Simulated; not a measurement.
# O2Bi2F2Ca2, a composed functional: a self-consistent calculation at fixed positions

Program: an electronic-structure code (development build), plane waves with its own PAW datasets. The cell is strained, with displaced atoms. It was generated, and needn't be a real material.

## Input

Lengths are in Å, energies in eV and positions fractional. Keys for the starting density, mixing and convergence are left out.

```yaml
crystal:
  lattice:
    - [2.648344, 2.531655, 0.011243]
    - [2.726954, -2.610265, 0.066019]
    - [-0.195895, 0.138881, -12.906666]
  atoms:
    - { symbol: O, position: [0.276099, 0.221444, 0.01431] }
    - { symbol: O, position: [0.743452, 0.714734, 0.003018] }
    - { symbol: Bi, position: [0.22199, 0.807429, 0.926901] }
    - { symbol: Bi, position: [0.741837, 0.271556, 0.088517] }
    - { symbol: F, position: [0.229634, 0.238686, 0.497756] }
    - { symbol: F, position: [0.713956, 0.710548, 0.498339] }
    - { symbol: Ca, position: [0.222129, 0.717136, 0.607094] }
    - { symbol: Ca, position: [0.707734, 0.268319, 0.395687] }
kpoints:
  mp_grid: { grid: [3, 3, 1], shift: [0, 0, 0] }
magnetization:
  spin_polarized: false
scf:
  occupations: { method: fermi_dirac }
hamiltonian:
  pseudopotentials: { kind: paw }
  xc:
    exchange: hjs_pbesol
    correlation: pbesol
    exx: { coeff: 0.311, omega: 0.19 }
basis:
  ecutwfc: 420
```

## Result

The hybrid ran on the mesh above. Its free energy and density were then corrected to a 5×5×2 mesh, by adding the change that a PBEsol run showed between the two meshes.

- Free energy: -30930.0976 eV per cell, -3866.2622 eV per atom (its zero depends on the PAW datasets)
- Valence electrons: 76
- k-points at the start of the run: 5
- Spin: not polarised

Electrons near each atom are the smooth valence density's integral over a sphere (radii in Å: O 0.95, Bi 1.40, F 0.96, Ca 1.40). The spheres may overlap, only waves up to 11 Å⁻¹ are summed, and the values aren't ionic charges.

| Atom | Electrons |
|---|---|
| O 1 | 5.99 |
| O 2 | 5.90 |
| Bi 3 | 13.20 |
| Bi 4 | 13.15 |
| F 5 | 6.79 |
| F 6 | 6.80 |
| Ca 7 | 8.40 |
| Ca 8 | 8.51 |

Long-wave Fourier components of the smooth valence density, as its integral over the cell times exp(-iG·r), in electrons:

| h k l | d, Å | Re | Im |
|---|---|---|---|
| 0 0 1 | 12.900 | 8.00 | -1.89 |
| 0 0 2 | 6.450 | 41.5 | -2.22 |
| 0 0 3 | 4.300 | 4.20 | -2.39 |
| 0 1 0 | 3.769 | -1.29 | -0.86 |
| 1 0 0 | 3.660 | -1.00 | 0.00 |
| 0 1 -1 | 3.653 | 21.2 | -1.45 |
| 0 1 1 | 3.584 | -12.3 | 2.00 |
| 1 0 -1 | 3.526 | -14.7 | -2.81 |
| 1 0 1 | 3.517 | 16.9 | 2.58 |
| 0 1 -2 | 3.306 | 2.87 | -3.02 |
| 0 0 4 | 3.225 | 2.87 | 0.40 |
| 0 1 2 | 3.205 | -3.54 | 4.43 |
| 1 0 -2 | 3.190 | -3.42 | -0.30 |
| 1 0 2 | 3.176 | 1.49 | -1.94 |

This state isn't known to be the ground state.
